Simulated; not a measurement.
# Ta6O21K6Sr3, r2SCAN: a self-consistent calculation at fixed positions

Program: an electronic-structure code (development build), plane waves with its own PAW datasets. The cell is a slab in vacuum. It was generated, and needn't be a real material.

## Input

Lengths are in Å, energies in eV and positions fractional. Keys for the starting density, mixing and convergence are left out.

```yaml
crystal:
  lattice:
    - [3.953782, 0.0, 0.0]
    - [1.746119, -11.143892, 0.0]
    - [0.0, 0.0, 28.46844824]
  atoms:
    - { symbol: Ta, position: [0.615397, 0.775363, 0.35452494] }
    - { symbol: Ta, position: [0.652833, 0.708185, 0.49278613] }
    - { symbol: Ta, position: [0.698264, 0.634426, 0.6297196] }
    - { symbol: Ta, position: [0.443517, 0.147093, 0.38077408] }
    - { symbol: Ta, position: [0.462423, 0.080127, 0.51834973] }
    - { symbol: Ta, position: [0.503259, 0.011157, 0.65734908] }
    - { symbol: O, position: [0.343657, 0.309483, 0.39169517] }
    - { symbol: O, position: [0.38696, 0.242748, 0.53183947] }
    - { symbol: O, position: [0.430601, 0.168211, 0.66818128] }
    - { symbol: O, position: [0.690713, 0.616901, 0.34312596] }
    - { symbol: O, position: [0.733579, 0.551093, 0.4805288] }
    - { symbol: O, position: [0.778701, 0.4757, 0.62017815] }
    - { symbol: O, position: [0.511888, 0.959922, 0.36740096] }
    - { symbol: O, position: [0.569297, 0.8896, 0.50723805] }
    - { symbol: O, position: [0.60688, 0.820782, 0.64588966] }
    - { symbol: O, position: [0.414275, 0.165563, 0.31032573] }
    - { symbol: O, position: [0.468126, 0.094758, 0.44946661] }
    - { symbol: O, position: [0.496598, 0.020043, 0.58837565] }
    - { symbol: O, position: [0.942789, 0.128452, 0.38099738] }
    - { symbol: O, position: [0.978337, 0.062125, 0.51852111] }
    - { symbol: O, position: [0.015348, 0.989223, 0.65511608] }
    - { symbol: O, position: [0.608597, 0.761696, 0.42417467] }
    - { symbol: O, position: [0.679241, 0.689402, 0.56343786] }
    - { symbol: O, position: [0.70749, 0.622059, 0.70142384] }
    - { symbol: O, position: [0.086586, 0.79567, 0.35532711] }
    - { symbol: O, position: [0.14262, 0.728373, 0.49413375] }
    - { symbol: O, position: [0.188309, 0.660807, 0.63399289] }
    - { symbol: K, position: [0.810945, 0.37083, 0.32404091] }
    - { symbol: K, position: [0.85742, 0.301191, 0.46339513] }
    - { symbol: K, position: [0.906045, 0.23231, 0.60236036] }
    - { symbol: K, position: [0.240424, 0.556897, 0.41038766] }
    - { symbol: K, position: [0.277423, 0.481623, 0.54769094] }
    - { symbol: K, position: [0.325868, 0.41559, 0.68749105] }
    - { symbol: Sr, position: [0.005103, 0.997055, 0.29857616] }
    - { symbol: Sr, position: [0.045146, 0.923914, 0.43470676] }
    - { symbol: Sr, position: [0.083077, 0.857225, 0.57524361] }
kpoints:
  mp_grid: { grid: [5, 2, 1], shift: [0.5, 0.0, 0.0] }
magnetization:
  spin_polarized: false
scf:
  occupations: { method: fermi_dirac }
  lower_state_search: "off"
hamiltonian:
  pseudopotentials: { kind: paw }
  xc: r2scan
efield:
  axis: 3
  dipole_correction: true
  amplitude: 0.001
basis:
  ecutwfc: 500
```

## Result

- Free energy: -91568.0402 eV per cell, -2543.5567 eV per atom (its zero depends on the PAW datasets)
- Energy extrapolated to zero smearing: -91567.8887 eV per cell
- Valence electrons: 288
- k-points at the start of the run: 6
- Spin: not polarised

Electrons near each atom are the smooth valence density's integral over a sphere (radii in Å: Ta 1.40, O 0.95, K 1.40, Sr 1.40). The spheres may overlap, only waves up to 11 Å⁻¹ are summed, and the values aren't ionic charges.

| Atom | Electrons |
|---|---|
| Ta 1 | 11.97 |
| Ta 2 | 12.10 |
| Ta 3 | 12.04 |
| Ta 4 | 11.95 |
| Ta 5 | 11.87 |
| Ta 6 | 11.90 |
| O 7 | 5.76 |
| O 8 | 5.75 |
| O 9 | 5.78 |
| O 10 | 5.76 |
| O 11 | 5.81 |
| O 12 | 5.81 |
| O 13 | 5.78 |
| O 14 | 5.78 |
| O 15 | 5.66 |
| O 16 | 5.65 |
| O 17 | 5.82 |
| O 18 | 5.78 |
| O 19 | 5.84 |
| O 20 | 5.83 |
| O 21 | 5.79 |
| O 22 | 5.80 |
| O 23 | 5.82 |
| O 24 | 5.47 |
| O 25 | 5.83 |
| O 26 | 5.84 |
| O 27 | 5.77 |
| K 28 | 7.82 |
| K 29 | 7.86 |
| K 30 | 7.86 |
| K 31 | 7.86 |
| K 32 | 7.86 |
| K 33 | 7.82 |
| Sr 34 | 7.97 |
| Sr 35 | 8.03 |
| Sr 36 | 8.03 |

Long-wave Fourier components of the smooth valence density, as the integral over the cell of the density times exp(-iG·r), in electrons:

| h k l | d, Å | Re | Im |
|---|---|---|---|
| 0 0 1 | 28.468 | -213 | -1.54 |
| 0 0 2 | 14.234 | 55.7 | 0.68 |
| 0 1 0 | 11.144 | 31.6 | 19.2 |
| 0 1 1 | 10.377 | -31.4 | -30.9 |
| 0 1 -1 | 10.377 | -16.1 | -3.11 |
| 0 0 3 | 9.489 | 51.9 | 0.52 |
| 0 1 2 | 8.775 | 15.2 | 20.7 |
| 0 1 -2 | 8.775 | -0.73 | -0.02 |
| 0 1 3 | 7.225 | 2.34 | 1.86 |
| 0 1 -3 | 7.225 | 7.20 | -3.75 |
| 0 0 4 | 7.117 | -50.2 | 0.04 |
| 0 1 4 | 5.998 | -7.51 | -12.5 |
| 0 1 -4 | 5.998 | -3.29 | 1.23 |
| 0 0 5 | 5.694 | -10.9 | 0.15 |

This state isn't known to be the ground state.
